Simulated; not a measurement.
# HfPd, PBEsol with spin-orbit coupling: a self-consistent calculation at fixed positions

Program: an electronic-structure code (development build), plane waves with its own PAW datasets. The cell is a crystal's, with a point defect. It was generated, and needn't be a real material.

## Input

Lengths are in Å, energies in eV and positions fractional. Keys for the starting density, mixing and convergence are left out.

```yaml
crystal:
  lattice:
    - [0.037394, 3.024622, 3.062319]
    - [3.045971, 0.003155, 3.096558]
    - [3.086874, 3.099764, -0.037748]
  atoms:
    - { symbol: Hf, position: [0.021551, 0.980653, 0.995252] }
    - { symbol: Pd, position: [0.259544, 0.295098, 0.225561] }
kpoints:
  mp_grid: { grid: [5, 5, 5], shift: [0.0, 0.0, 0.0] }
magnetization:
  noncollinear: true
  spin_orbit: true
scf:
  occupations: { method: fermi_dirac, width: 0.0424 }
hamiltonian:
  pseudopotentials: { kind: paw_fr }
  xc: pbesol
basis:
  ecutwfc: 420
```

## Result

- Free energy: -22523.7115 eV per cell, -11261.8558 eV per atom (its zero depends on the PAW datasets)
- Energy extrapolated to zero smearing: -22523.7090 eV per cell
- Valence electrons: 44
- k-points at the start of the run: 63
- Spin: spinor wavefunctions, with every site's spin moment under 0.01 μB

Electrons near each atom are the smooth valence density's integral over a sphere (radii in Å: Hf 1.40, Pd 1.40). The spheres may overlap, only waves up to 11 Å⁻¹ are summed, and the values aren't ionic charges.

| Atom | Electrons |
|---|---|
| Hf 1 | 23.84 |
| Pd 2 | 17.44 |

Long-wave Fourier components of the smooth valence density, as its integral over the cell times exp(-iG·r), in electrons:

| h k l | d, Å | Re | Im |
|---|---|---|---|
| 0 0 1 | 3.603 | 21.2 | -12.5 |
| 1 1 1 | 3.545 | 21.5 | 13.1 |
| 0 1 0 | 3.538 | 15.1 | -10.2 |
| 1 0 0 | 3.487 | 17.9 | -15.4 |
| 1 1 0 | 3.098 | 6.46 | 3.79 |
| 1 0 1 | 3.059 | 5.70 | -2.96 |
| 0 1 1 | 3.047 | 5.64 | 4.15 |
| 0 1 -1 | 2.203 | 21.1 | -2.34 |
| 1 1 2 | 2.187 | 21.8 | 0.32 |
| 1 0 -1 | 2.173 | 21.3 | -3.97 |
| 1 2 1 | 2.171 | 20.5 | -1.94 |
| 2 1 1 | 2.152 | 21.1 | -3.60 |
| 1 -1 0 | 2.132 | 20.5 | -1.53 |
| 1 1 -1 | 1.880 | 8.05 | -6.26 |

This state isn't known to be the ground state.
